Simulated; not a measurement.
# FeB2O6Mg, LDA +U: a self-consistent calculation at fixed positions

Program: an electronic-structure code (development build), plane waves with its own PAW datasets. The cell is a known structure type with other elements put in, at an estimated volume. It was generated, and needn't be a real material.

## Input

Lengths are in Å, energies in eV and positions fractional. Keys for the starting density, mixing and convergence are left out.

```yaml
crystal:
  lattice:
    - [2.2706098, 3.93281031, 0.0]
    - [-2.2706098, 3.93281031, 0.0]
    - [-2.2706098, 1.31093372, 4.80139202]
  atoms:
    - { symbol: Fe, position: [0.5, 0.0, 0.5] }
    - { symbol: B, position: [0.27, 0.46, 0.81] }
    - { symbol: B, position: [0.73, 0.54, 0.19] }
    - { symbol: O, position: [0.524, 0.243, 0.735] }
    - { symbol: O, position: [0.233, 0.789, 0.735] }
    - { symbol: O, position: [0.978, 0.498, 0.735] }
    - { symbol: O, position: [0.476, 0.757, 0.265] }
    - { symbol: O, position: [0.767, 0.211, 0.265] }
    - { symbol: O, position: [0.022, 0.502, 0.265] }
    - { symbol: Mg, position: [0.0, 0.0, 0.0] }
kpoints:
  mp_grid: { grid: [5, 5, 4], shift: [0.0, 0.0, 0.0] }
magnetization:
  spin_polarized: false
scf:
  occupations: { method: fermi_dirac }
hamiltonian:
  pseudopotentials: { kind: paw }
  xc: lda
  hubbard:
    projectors: atomic
    sites:
      - { species: Fe, l: d, u_eff: 3.89 }
      - { species: O, l: p, u_eff: 5.57 }
basis:
  ecutwfc: 420
```

## Result

- Free energy: -9942.5361 eV per cell, -994.2536 eV per atom (its zero depends on the PAW datasets)
- Energy extrapolated to zero smearing: -9942.4624 eV per cell
- Valence electrons: 68
- k-points at the start of the run: 51
- Spin: not polarised

Electrons near each atom are the smooth valence density's integral over a sphere (radii in Å: Fe 1.40, B 1.15, O 0.95, Mg 1.40). The spheres may overlap, only waves up to 11 Å⁻¹ are summed, and the values aren't ionic charges.

| Atom | Electrons |
|---|---|
| Fe 1 | 15.66 |
| B 2 | 6.49 |
| B 3 | 6.49 |
| O 4 | 5.93 |
| O 5 | 5.93 |
| O 6 | 5.93 |
| O 7 | 5.93 |
| O 8 | 5.93 |
| O 9 | 5.93 |
| Mg 10 | 9.77 |

Eigenvalues of the Hubbard occupation matrices (for one spin):

- Fe 1 3d: 0.41 0.41 0.53 0.98 0.98
- O 4 2p: 0.90 0.91 0.95
- O 5 2p: 0.90 0.91 0.95
- O 6 2p: 0.90 0.91 0.95
- O 7 2p: 0.90 0.91 0.95
- O 8 2p: 0.90 0.91 0.95
- O 9 2p: 0.90 0.91 0.95

Long-wave Fourier components of the smooth valence density, as its integral over the cell times exp(-iG·r), in electrons:

| h k l | d, Å | Re | Im |
|---|---|---|---|
| 0 0 1 | 4.801 | -6.91 | 0.00 |
| 0 1 1 | 3.794 | -3.86 | 0.00 |
| 1 1 0 | 3.794 | -3.86 | 0.00 |
| 1 0 0 | 3.794 | -3.86 | 0.00 |
| 1 1 1 | 3.452 | 9.85 | 0.00 |
| 0 1 0 | 3.452 | 9.85 | 0.00 |
| 1 0 -1 | 3.452 | 9.85 | 0.00 |
| 0 1 2 | 2.656 | 24.5 | 0.00 |
| 1 0 1 | 2.656 | 24.5 | 0.00 |
| 1 1 -1 | 2.656 | 24.5 | 0.00 |
| 0 0 2 | 2.401 | -7.63 | 0.00 |
| 0 1 -1 | 2.324 | -3.82 | 0.00 |
| 1 0 -2 | 2.324 | -3.82 | 0.00 |
| 1 1 2 | 2.324 | -3.82 | 0.00 |

This state isn't known to be the ground state.
